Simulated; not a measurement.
# P2, a composed functional: a self-consistent calculation at fixed positions

Program: an electronic-structure code (development build), plane waves with its own PAW datasets. The cell is a known structure type with other elements put in, then strained and with its atoms displaced. It was generated, and needn't be a real material.

## Input

Lengths are in Å, energies in eV and positions fractional. Keys for the starting density, mixing and convergence are left out.

```yaml
crystal:
  lattice:
    - [2.898577, -0.004086, 0.005118]
    - [-1.452827, 2.49611, -0.007329]
    - [0.008097, -0.008714, 4.547864]
  atoms:
    - { symbol: P, position: [0.212425, 0.63062, 0.293982] }
    - { symbol: P, position: [0.689319, 0.313406, 0.73751] }
kpoints:
  mp_grid: { grid: [5, 5, 2], shift: [0, 0, 0] }
magnetization:
  spin_polarized: false
scf:
  occupations: { method: fermi_dirac, width: 0.0611 }
hamiltonian:
  pseudopotentials: { kind: paw }
  xc:
    exchange: pbe
    correlation: pbe
    exx: [{ coeff: 0.306, omega: 0.454 }, { coeff: 0.094 }]
basis:
  ecutwfc: 420
```

## Result

The hybrid ran on the mesh above. Its free energy and density were then corrected to a 7×7×4 mesh, by adding the change that a PBE run showed between the two meshes.

- Free energy: -1510.5871 eV per cell, -755.2936 eV per atom (its zero depends on the PAW datasets)
- Valence electrons: 10
- k-points at the start of the run: 26
- Spin: not polarised

Electrons near each atom are the smooth valence density's integral over a sphere (radii in Å: P 1.39). The spheres may overlap, only waves up to 11 Å⁻¹ are summed, and the values aren't ionic charges.

| Atom | Electrons |
|---|---|
| P 1 | 4.25 |
| P 2 | 4.25 |

Long-wave Fourier components of the smooth valence density, as its integral over the cell times exp(-iG·r), in electrons:

| h k l | d, Å | Re | Im |
|---|---|---|---|
| 0 0 1 | 4.548 | -1.11 | 0.11 |
| 1 -1 0 | 2.509 | -1.56 | -0.21 |
| 1 0 0 | 2.503 | -0.10 | -0.03 |
| 0 1 0 | 2.494 | -1.05 | -0.19 |
| 0 0 2 | 2.274 | -1.19 | 0.24 |
| 1 -1 1 | 2.202 | 0.86 | 0.03 |
| 1 0 1 | 2.194 | -1.04 | -0.22 |
| 1 -1 -1 | 2.192 | -0.44 | -0.10 |
| 1 0 -1 | 2.192 | 0.97 | 0.42 |
| 0 1 -1 | 2.190 | -0.75 | -0.21 |
| 0 1 1 | 2.183 | 0.98 | 0.08 |
| 1 -1 2 | 1.689 | -0.09 | 0.01 |
| 0 1 -2 | 1.683 | -0.15 | -0.06 |
| 1 0 -2 | 1.682 | 0.15 | 0.08 |

This state isn't known to be the ground state.
